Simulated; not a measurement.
# ZrF6Cs2, PBEsol: a self-consistent calculation at fixed positions

Program: an electronic-structure code (development build), plane waves with its own PAW datasets. The cell is a slab in vacuum. It was generated, and needn't be a real material.

## Input

Lengths are in Å, energies in eV and positions fractional. Keys for the starting density, mixing and convergence are left out.

```yaml
crystal:
  lattice:
    - [6.497071, 0.0, 0.0]
    - [-0.069558, 4.999956, 0.0]
    - [0.0, 0.0, 13.225959]
  atoms:
    - { symbol: Zr, position: [0.117909, 0.983541, 0.106064] }
    - { symbol: F, position: [0.878522, 0.201563, 0.182336] }
    - { symbol: F, position: [0.358758, 0.157494, 0.169559] }
    - { symbol: F, position: [0.613352, 0.142841, 0.39168] }
    - { symbol: F, position: [0.374405, 0.818881, 0.046547] }
    - { symbol: F, position: [0.13958, 0.741909, 0.240281] }
    - { symbol: F, position: [0.87467, 0.810141, 0.032471] }
    - { symbol: Cs, position: [0.646806, 0.670691, 0.243983] }
    - { symbol: Cs, position: [0.131483, 0.272355, 0.388113] }
kpoints:
  mp_grid: { grid: [3, 4, 1], shift: [0.5, 0.5, 0.0] }
magnetization:
  spin_polarized: false
scf:
  occupations: { method: fermi_dirac, width: 0.0343 }
  lower_state_search: "off"
hamiltonian:
  pseudopotentials: { kind: paw }
  xc: pbesol
basis:
  ecutwfc: 420
```

## Result

- Free energy: -20112.7259 eV per cell, -2234.7473 eV per atom (its zero depends on the PAW datasets)
- Energy extrapolated to zero smearing: -20112.7259 eV per cell
- Valence electrons: 72
- k-points at the start of the run: 6
- Spin: not polarised

Electrons near each atom are the smooth valence density's integral over a sphere (radii in Å: Zr 1.40, F 0.96, Cs 1.40). The spheres may overlap, only waves up to 11 Å⁻¹ are summed, and the values aren't ionic charges.

| Atom | Electrons |
|---|---|
| Zr 1 | 10.15 |
| F 2 | 6.66 |
| F 3 | 6.70 |
| F 4 | 6.61 |
| F 5 | 6.67 |
| F 6 | 6.65 |
| F 7 | 6.66 |
| Cs 8 | 6.68 |
| Cs 9 | 6.67 |

Long-wave Fourier components of the smooth valence density, as its integral over the cell times exp(-iG·r), in electrons:

| h k l | d, Å | Re | Im |
|---|---|---|---|
| 0 0 1 | 13.226 | 17.5 | -48.0 |
| 0 0 2 | 6.613 | -5.08 | -14.4 |
| 1 0 0 | 6.496 | 6.94 | -6.95 |
| 1 0 1 | 5.831 | 1.46 | -9.78 |
| 1 0 -1 | 5.831 | 11.0 | -0.97 |
| 0 1 0 | 5.000 | 19.5 | 1.91 |
| 0 1 1 | 4.677 | 8.59 | 5.56 |
| 0 1 -1 | 4.677 | 13.5 | 26.3 |
| 1 0 2 | 4.634 | -8.10 | -6.98 |
| 1 0 -2 | 4.634 | 6.99 | 6.55 |
| 0 0 3 | 4.409 | -2.74 | -12.4 |
| 1 -1 0 | 3.989 | 0.18 | -6.84 |
| 0 1 2 | 3.988 | 14.0 | -5.55 |
| 0 1 -2 | 3.988 | -1.59 | 15.3 |

This state isn't known to be the ground state.
